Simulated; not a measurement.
# Nd2O2, PBE +U: a self-consistent calculation at fixed positions

Program: an electronic-structure code (development build), plane waves with its own PAW datasets. The cell is a known structure type with other elements put in, at an estimated volume. It was generated, and needn't be a real material.

## Input

Lengths are in Å, energies in eV and positions fractional. Keys for the starting density, mixing and convergence are left out.

```yaml
crystal:
  lattice:
    - [5.12744582, 2.56372291, 2.56372291]
    - [2.56372291, 5.12744582, 2.56372291]
    - [2.56372291, 2.56372291, 5.12744582]
  atoms:
    - { symbol: Nd, position: [0.0, 0.0, 0.0], spin: 4.0 }
    - { symbol: Nd, position: [0.5, 0.5, 0.5], spin: -4.0 }
    - { symbol: O, position: [0.25, 0.25, 0.25] }
    - { symbol: O, position: [0.75, 0.75, 0.75] }
kpoints:
  mp_grid: { grid: [6, 6, 6], shift: [0.0, 0.0, 0.0] }
magnetization:
  spin_polarized: true
scf:
  occupations: { method: gaussian, width: 0.0123 }
hamiltonian:
  pseudopotentials: { kind: paw }
  xc: pbe
  hubbard:
    projectors: all-electron-ortho-atomic
    sites: [{ species: Nd, l: f, u_eff: 5.48 }]
basis:
  ecutwfc: 420
```

## Result

- Free energy: -15801.3875 eV per cell, -3950.3469 eV per atom (its zero depends on the PAW datasets)
- Energy extrapolated to zero smearing: -15801.3874 eV per cell
- Valence electrons: 40
- k-points at the start of the run: 112 (the crystal's symmetry wasn't imposed)
- Spin: collinear
- Total spin moment of the cell: about 0.0 μB

Electrons near each atom are the smooth valence density's integral over a sphere (radii in Å: Nd 1.40, O 0.95). The spheres may overlap, only waves up to 11 Å⁻¹ are summed, and the values aren't ionic charges. The spin moments are the program's own, from other spheres that don't overlap.

| Atom | Electrons | Spin moment, μB |
|---|---|---|
| Nd 1 | 11.56 | 3.01 |
| Nd 2 | 11.56 | -3.01 |
| O 3 | 5.62 | 0.00 |
| O 4 | 5.62 | 0.00 |

Long-wave Fourier components of the smooth valence density, as its integral over the cell times exp(-iG·r), in electrons:

| h k l | d, Å | Re | Im |
|---|---|---|---|
| 0 1 1 | 2.960 | 3.94 | 0.00 |
| 2 2 2 | 2.960 | 3.95 | 0.00 |
| 1 0 1 | 2.960 | 3.94 | 0.00 |
| 1 1 0 | 2.960 | 3.94 | 0.00 |
| 1 1 2 | 2.564 | 18.4 | 0.00 |
| 2 1 1 | 2.564 | 18.4 | 0.00 |
| 1 2 1 | 2.564 | 18.4 | 0.00 |
| 3 2 3 | 1.813 | 9.80 | 0.00 |
| 3 3 2 | 1.813 | 9.80 | 0.00 |
| 1 0 -1 | 1.813 | 9.79 | 0.00 |
| 1 -1 0 | 1.813 | 9.79 | 0.00 |
| 2 3 3 | 1.813 | 9.80 | 0.00 |
| 0 1 -1 | 1.813 | 9.79 | 0.00 |
| 3 2 1 | 1.546 | -1.34 | 0.00 |

This state isn't known to be the ground state. An open f shell has many self-consistent states, and a run often ends in a higher one.
